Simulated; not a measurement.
# Ag4Pb2Cd10, PBE: a self-consistent calculation at fixed positions

Program: an electronic-structure code (development build), plane waves with its own PAW datasets. The cell is a known structure type with other elements put in, at an estimated volume. It was generated, and needn't be a real material.

## Input

Lengths are in Å, energies in eV and positions fractional. Keys for the starting density, mixing and convergence are left out.

```yaml
crystal:
  lattice:
    - [4.746627, 0.0, 0.0]
    - [2.373313, -8.846306, 0.0]
    - [0.0, 0.0, -9.706029]
  atoms:
    - { symbol: Ag, position: [0.79623, 0.40754, 0.75] }
    - { symbol: Ag, position: [0.20377, 0.59246, 0.25] }
    - { symbol: Ag, position: [0.0, 0.0, 0.0] }
    - { symbol: Ag, position: [0.0, 0.0, 0.5] }
    - { symbol: Pb, position: [0.44645, 0.1071, 0.75] }
    - { symbol: Pb, position: [0.55355, 0.8929, 0.25] }
    - { symbol: Cd, position: [0.18524, 0.62952, 0.89111] }
    - { symbol: Cd, position: [0.81476, 0.37048, 0.39111] }
    - { symbol: Cd, position: [0.81476, 0.37048, 0.10889] }
    - { symbol: Cd, position: [0.18524, 0.62952, 0.60889] }
    - { symbol: Cd, position: [0.34238, 0.31524, 0.98427] }
    - { symbol: Cd, position: [0.65762, 0.68476, 0.48427] }
    - { symbol: Cd, position: [0.65762, 0.68476, 0.01573] }
    - { symbol: Cd, position: [0.34238, 0.31524, 0.51573] }
    - { symbol: Cd, position: [0.60771, 0.78458, 0.75] }
    - { symbol: Cd, position: [0.39229, 0.21542, 0.25] }
kpoints:
  mp_grid: { grid: [4, 2, 2], shift: [0.0, 0.5, 0.0] }
magnetization:
  spin_polarized: false
scf:
  occupations: { method: fermi_dirac, width: 0.0141 }
  lower_state_search: "off"
hamiltonian:
  pseudopotentials: { kind: paw }
  xc: pbe
basis:
  ecutwfc: 420
```

## Result

- Free energy: -136714.5838 eV per cell, -8544.6615 eV per atom (its zero depends on the PAW datasets)
- Energy extrapolated to zero smearing: -136714.5808 eV per cell
- Valence electrons: 304
- k-points at the start of the run: 8
- Spin: not polarised

Electrons near each atom are the smooth valence density's integral over a sphere (radii in Å: Ag 1.40, Pb 1.40, Cd 1.40). The spheres may overlap, only waves up to 11 Å⁻¹ are summed, and the values aren't ionic charges.

| Atom | Electrons |
|---|---|
| Ag 1 | 17.81 |
| Ag 2 | 17.81 |
| Ag 3 | 17.80 |
| Ag 4 | 17.80 |
| Pb 5 | 11.98 |
| Pb 6 | 11.98 |
| Cd 7 | 18.80 |
| Cd 8 | 18.80 |
| Cd 9 | 18.80 |
| Cd 10 | 18.80 |
| Cd 11 | 18.81 |
| Cd 12 | 18.81 |
| Cd 13 | 18.81 |
| Cd 14 | 18.81 |
| Cd 15 | 18.79 |
| Cd 16 | 18.79 |

Long-wave Fourier components of the smooth valence density, as its integral over the cell times exp(-iG·r), in electrons:

| h k l | d, Å | Re | Im |
|---|---|---|---|
| 0 1 0 | 8.846 | -48.0 | 0.00 |
| 0 1 1 | 6.538 | -28.3 | 0.00 |
| 0 1 -1 | 6.538 | 28.3 | 0.00 |
| 0 0 2 | 4.853 | 24.7 | 0.00 |
| 1 1 0 | 4.585 | -15.0 | 0.00 |
| 1 0 0 | 4.585 | -15.0 | 0.00 |
| 0 2 0 | 4.423 | -30.1 | 0.00 |
| 0 1 2 | 4.255 | -0.32 | 0.00 |
| 0 1 -2 | 4.255 | -0.32 | 0.00 |
| 1 0 1 | 4.145 | -0.27 | 0.00 |
| 1 0 -1 | 4.145 | 0.27 | 0.00 |
| 1 1 1 | 4.145 | 0.24 | 0.00 |
| 1 1 -1 | 4.145 | -0.24 | 0.00 |
| 0 2 1 | 4.025 | 13.2 | 0.00 |

This state isn't known to be the ground state.
